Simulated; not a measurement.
# Bi2O9PbNb2, PBE +U: a self-consistent calculation at fixed positions

Program: an electronic-structure code (development build), plane waves with its own PAW datasets. The cell is a slab in vacuum. It was generated, and needn't be a real material.

## Input

Lengths are in Å, energies in eV and positions fractional. Keys for the starting density, mixing and convergence are left out.

```yaml
crystal:
  lattice:
    - [3.885183, 0.0, 0.0]
    - [-0.037042, 3.947033, 0.0]
    - [0.0, 0.0, 24.779233]
  atoms:
    - { symbol: Bi, position: [0.853651, 0.116404, 0.073458] }
    - { symbol: Bi, position: [0.308717, 0.700767, 0.17634] }
    - { symbol: O, position: [0.31956, 0.146812, 0.1214] }
    - { symbol: O, position: [0.761583, 0.251062, 0.38803] }
    - { symbol: Pb, position: [0.283696, 0.758501, 0.37842] }
    - { symbol: O, position: [0.705486, 0.777755, 0.473278] }
    - { symbol: O, position: [0.281779, 0.213515, 0.293414] }
    - { symbol: Nb, position: [0.800361, 0.215384, 0.290582] }
    - { symbol: Nb, position: [0.741803, 0.25869, 0.472756] }
    - { symbol: O, position: [0.819426, 0.190432, 0.198271] }
    - { symbol: O, position: [0.324457, 0.633239, 0.050022] }
    - { symbol: O, position: [0.784829, 0.711341, 0.288735] }
    - { symbol: O, position: [0.241003, 0.253448, 0.472818] }
    - { symbol: O, position: [0.833348, 0.647408, 0.125008] }
kpoints:
  mp_grid: { grid: [5, 5, 1], shift: [0.0, 0.5, 0.0] }
magnetization:
  spin_polarized: false
scf:
  occupations: { method: fermi_dirac, width: 0.013 }
  lower_state_search: "off"
hamiltonian:
  pseudopotentials: { kind: paw }
  xc: pbe
  hubbard:
    projectors: all-electron-ortho-atomic
    sites: [{ species: Nb, l: d, u_eff: 2.14 }]
basis:
  ecutwfc: 420
```

## Result

- Free energy: -50904.0956 eV per cell, -3636.0068 eV per atom (its zero depends on the PAW datasets)
- Energy extrapolated to zero smearing: -50904.0906 eV per cell
- Valence electrons: 124
- k-points at the start of the run: 13
- Spin: not polarised

Electrons near each atom are the smooth valence density's integral over a sphere (radii in Å: Bi 1.40, O 0.95, Pb 1.40, Nb 1.40). The spheres may overlap, only waves up to 11 Å⁻¹ are summed, and the values aren't ionic charges.

| Atom | Electrons |
|---|---|
| Bi 1 | 12.58 |
| Bi 2 | 12.58 |
| O 3 | 5.64 |
| O 4 | 5.59 |
| Pb 5 | 11.75 |
| O 6 | 5.75 |
| O 7 | 5.80 |
| Nb 8 | 11.79 |
| Nb 9 | 11.91 |
| O 10 | 5.47 |
| O 11 | 5.34 |
| O 12 | 5.75 |
| O 13 | 5.78 |
| O 14 | 5.62 |

Eigenvalues of the Hubbard occupation matrices (for one spin):

- Nb 8 4d: 0.26 0.29 0.34 0.35 0.35
- Nb 9 4d: 0.26 0.27 0.35 0.37 0.38

Long-wave Fourier components of the smooth valence density, as its integral over the cell times exp(-iG·r), in electrons:

| h k l | d, Å | Re | Im |
|---|---|---|---|
| 0 0 1 | 24.779 | -9.15 | -77.4 |
| 0 0 2 | 12.390 | 3.68 | -2.58 |
| 0 0 3 | 8.260 | -13.0 | -29.9 |
| 0 0 4 | 6.195 | -3.15 | -2.36 |
| 0 0 5 | 4.956 | -21.8 | -11.5 |
| 0 0 6 | 4.130 | 5.46 | 14.5 |
| 0 1 0 | 3.947 | 5.30 | -10.5 |
| 0 1 1 | 3.898 | -2.68 | 4.72 |
| 0 1 -1 | 3.898 | 5.47 | 11.3 |
| 1 0 0 | 3.885 | 2.19 | 10.5 |
| 1 0 1 | 3.838 | 8.73 | -9.69 |
| 1 0 -1 | 3.838 | 0.01 | -4.95 |
| 0 1 2 | 3.761 | 5.36 | -5.04 |
| 0 1 -2 | 3.761 | -3.63 | -2.94 |

This state isn't known to be the ground state.
